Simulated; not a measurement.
# O7SrPb2B2, r2SCAN: a self-consistent calculation at fixed positions

Program: an electronic-structure code (development build), plane waves with its own PAW datasets. The cell is a known structure type with other elements put in, then strained and with its atoms displaced. It was generated, and needn't be a real material.

## Input

Lengths are in Å, energies in eV and positions fractional. Keys for the starting density, mixing and convergence are left out.

```yaml
crystal:
  lattice:
    - [2.666592, 4.535183, 0.086267]
    - [-2.629925, 4.514013, 0.107825]
    - [-0.047297, -2.834075, 8.40149]
  atoms:
    - { symbol: O, position: [0.500766, 0.490544, 0.487463] }
    - { symbol: O, position: [0.315942, 0.955785, 0.798899] }
    - { symbol: O, position: [0.521325, 0.330905, 0.792983] }
    - { symbol: O, position: [0.956829, 0.516445, 0.785667] }
    - { symbol: O, position: [0.484734, 0.020149, 0.201628] }
    - { symbol: O, position: [0.046771, 0.673737, 0.211065] }
    - { symbol: O, position: [0.699913, 0.478946, 0.203246] }
    - { symbol: Sr, position: [0.006518, 0.998197, 0.005362] }
    - { symbol: Pb, position: [0.542018, 0.564655, 0.705478] }
    - { symbol: Pb, position: [0.423502, 0.423522, 0.285966] }
    - { symbol: B, position: [0.728582, 0.725188, 0.219091] }
    - { symbol: B, position: [0.276646, 0.269446, 0.793545] }
kpoints:
  mp_grid: { grid: [4, 4, 2], shift: [0.5, 0.5, 0.0] }
magnetization:
  spin_polarized: false
scf:
  occupations: { method: fermi_dirac, width: 0.0518 }
  lower_state_search: "off"
hamiltonian:
  pseudopotentials: { kind: paw }
  xc: r2scan
basis:
  ecutwfc: 500
```

## Result

- Free energy: -31681.8235 eV per cell, -2640.1520 eV per atom (its zero depends on the PAW datasets)
- Energy extrapolated to zero smearing: -31681.8146 eV per cell
- Valence electrons: 86
- k-points at the start of the run: 16
- Spin: not polarised

Electrons near each atom are the smooth valence density's integral over a sphere (radii in Å: O 0.95, Sr 1.40, Pb 1.40, B 1.15). The spheres may overlap, only waves up to 11 Å⁻¹ are summed, and the values aren't ionic charges.

| Atom | Electrons |
|---|---|
| O 1 | 6.09 |
| O 2 | 5.86 |
| O 3 | 6.14 |
| O 4 | 5.79 |
| O 5 | 5.90 |
| O 6 | 5.92 |
| O 7 | 6.00 |
| Sr 8 | 7.92 |
| Pb 9 | 13.74 |
| Pb 10 | 13.64 |
| B 11 | 4.49 |
| B 12 | 3.74 |

Long-wave Fourier components of the smooth valence density, as its integral over the cell times exp(-iG·r), in electrons:

| h k l | d, Å | Re | Im |
|---|---|---|---|
| 0 0 1 | 8.460 | 7.14 | -0.94 |
| 1 0 0 | 4.525 | -22.2 | -2.00 |
| 0 1 0 | 4.505 | -22.8 | -0.15 |
| 1 1 -1 | 4.419 | -20.3 | -3.66 |
| 1 1 0 | 4.318 | 14.9 | 0.73 |
| 1 0 -1 | 4.294 | 12.6 | 0.67 |
| 0 1 -1 | 4.247 | 14.2 | 0.54 |
| 0 0 2 | 4.230 | -35.5 | -0.70 |
| 0 1 1 | 3.751 | 14.9 | -0.01 |
| 1 0 1 | 3.743 | 15.0 | -0.95 |
| 1 1 -2 | 3.610 | 13.6 | -0.93 |
| 1 1 1 | 3.451 | 8.50 | 0.95 |
| 1 0 -2 | 3.379 | 9.33 | 1.24 |
| 0 1 -2 | 3.342 | 10.9 | -0.47 |

This state isn't known to be the ground state.
